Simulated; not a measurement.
# Cs2Sm2Cd2Te6, r2SCAN: a self-consistent calculation at fixed positions

Program: an electronic-structure code (development build), plane waves with its own PAW datasets. The cell matches entry 4304178 of the Crystallography Open Database, at 1.039 times its volume per atom.

## Input

Lengths are in Å, energies in eV and positions fractional. Keys for the starting density, mixing and convergence are left out.

```yaml
crystal:
  lattice:
    - [2.30290628, 8.51030021, 0.0]
    - [2.30290628, -8.51030021, 0.0]
    - [0.0, 0.0, -12.04802046]
  atoms:
    - { symbol: Cs, position: [0.24706, 0.75294, 0.25] }
    - { symbol: Cs, position: [0.75294, 0.24706, 0.75] }
    - { symbol: Sm, position: [0.5, 0.5, 0.5] }
    - { symbol: Sm, position: [0.5, 0.5, 0.0] }
    - { symbol: Cd, position: [0.96025, 0.03975, 0.25] }
    - { symbol: Cd, position: [0.03975, 0.96025, 0.75] }
    - { symbol: Te, position: [0.56455, 0.43545, 0.25] }
    - { symbol: Te, position: [0.43545, 0.56455, 0.75] }
    - { symbol: Te, position: [0.87472, 0.12528, 0.45085] }
    - { symbol: Te, position: [0.12528, 0.87472, 0.95085] }
    - { symbol: Te, position: [0.12528, 0.87472, 0.54915] }
    - { symbol: Te, position: [0.87472, 0.12528, 0.04915] }
kpoints:
  mp_grid: { grid: [4, 4, 2], shift: [0.5, 0.5, 0.0] }
magnetization:
  spin_polarized: false
scf:
  occupations: { method: gaussian, width: 0.1751 }
  lower_state_search: standard
hamiltonian:
  pseudopotentials: { kind: paw }
  xc: r2scan
basis:
  ecutwfc: 500
```

## Result

- Free energy: -86398.7496 eV per cell, -7199.8958 eV per atom (its zero depends on the PAW datasets)
- Energy extrapolated to zero smearing: -86398.6564 eV per cell
- Valence electrons: 186
- k-points at the start of the run: 12
- Spin: not polarised

Electrons near each atom are the smooth valence density's integral over a sphere (radii in Å: Cs 1.40, Sm 1.40, Cd 1.40, Te 1.40). The spheres may overlap, only waves up to 11 Å⁻¹ are summed, and the values aren't ionic charges.

| Atom | Electrons |
|---|---|
| Cs 1 | 6.68 |
| Cs 2 | 6.68 |
| Sm 3 | 13.57 |
| Sm 4 | 13.57 |
| Cd 5 | 18.70 |
| Cd 6 | 18.70 |
| Te 7 | 14.19 |
| Te 8 | 14.19 |
| Te 9 | 14.16 |
| Te 10 | 14.16 |
| Te 11 | 14.16 |
| Te 12 | 14.16 |

Long-wave Fourier components of the smooth valence density, as its integral over the cell times exp(-iG·r), in electrons:

| h k l | d, Å | Re | Im |
|---|---|---|---|
| 1 -1 0 | 8.510 | 67.0 | 0.00 |
| 1 -1 1 | 6.951 | 13.7 | 0.00 |
| 1 -1 -1 | 6.951 | -13.7 | 0.00 |
| 0 0 2 | 6.024 | -4.68 | 0.00 |
| 1 -1 2 | 4.917 | -12.0 | 0.00 |
| 1 -1 -2 | 4.917 | -12.0 | 0.00 |
| 0 1 0 | 4.446 | 21.1 | 0.00 |
| 1 0 0 | 4.446 | 21.1 | 0.00 |
| 2 -2 0 | 4.255 | 0.31 | 0.00 |
| 0 1 1 | 4.171 | -17.9 | 0.00 |
| 0 1 -1 | 4.171 | 17.9 | 0.00 |
| 1 0 1 | 4.171 | 17.9 | 0.00 |
| 1 0 -1 | 4.171 | -17.9 | 0.00 |
| 2 -2 1 | 4.012 | 3.66 | 0.00 |

This state isn't known to be the ground state.
